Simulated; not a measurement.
# Co2Ta, r2SCAN: a self-consistent calculation at fixed positions

Program: an electronic-structure code (development build), plane waves with its own PAW datasets. The cell is a crystal's, with a point defect. It was generated, and needn't be a real material.

## Input

Lengths are in Å, energies in eV and positions fractional. Keys for the starting density, mixing and convergence are left out.

```yaml
crystal:
  lattice:
    - [3.608053, 0.04786, -0.005345]
    - [0.04786, 3.612111, -0.004976]
    - [-0.005345, -0.004976, 3.611029]
  atoms:
    - { symbol: Co, position: [0.994629, 0.431067, 0.460876] }
    - { symbol: Co, position: [0.475787, 0.458036, 0.926108] }
    - { symbol: Ta, position: [0.059435, 0.019284, 0.006604] }
kpoints:
  mp_grid: { grid: [5, 5, 5], shift: [0.5, 0.0, 0.5] }
magnetization:
  spin_polarized: false
scf:
  occupations: { method: fermi_dirac }
  lower_state_search: "off"
hamiltonian:
  pseudopotentials: { kind: paw }
  xc: r2scan
basis:
  ecutwfc: 500
```

## Result

- Free energy: -20204.9650 eV per cell, -6734.9883 eV per atom (its zero depends on the PAW datasets)
- Energy extrapolated to zero smearing: -20204.9209 eV per cell
- Valence electrons: 47
- k-points at the start of the run: 63
- Spin: not polarised

Electrons near each atom are the smooth valence density's integral over a sphere (radii in Å: Co 1.39, Ta 1.40). The spheres may overlap, only waves up to 11 Å⁻¹ are summed, and the values aren't ionic charges.

| Atom | Electrons |
|---|---|
| Co 1 | 17.06 |
| Co 2 | 17.05 |
| Ta 3 | 11.47 |

Long-wave Fourier components of the smooth valence density, as the integral over the cell of the density times exp(-iG·r), in electrons:

| h k l | d, Å | Re | Im |
|---|---|---|---|
| 0 1 0 | 3.611 | -17.9 | -10.4 |
| 0 0 1 | 3.611 | 6.82 | 2.43 |
| 1 0 0 | 3.607 | 7.46 | -4.57 |
| 1 1 0 | 2.587 | 4.94 | -3.10 |
| 0 1 -1 | 2.557 | 5.19 | 3.96 |
| 1 0 -1 | 2.556 | -17.2 | 4.18 |
| 0 1 1 | 2.550 | 5.50 | -1.29 |
| 1 0 1 | 2.548 | -15.5 | -12.0 |
| 1 -1 0 | 2.519 | 5.78 | 2.02 |
| 1 1 -1 | 2.107 | 23.2 | 0.09 |
| 1 1 1 | 2.099 | 17.1 | 12.3 |
| 1 -1 -1 | 2.066 | 19.7 | -12.1 |
| 1 -1 1 | 2.066 | 22.5 | 0.73 |
| 0 2 0 | 1.806 | 15.6 | 10.3 |

This state isn't known to be the ground state. Spin polarisation was switched off, and a magnetic state may lie much lower.
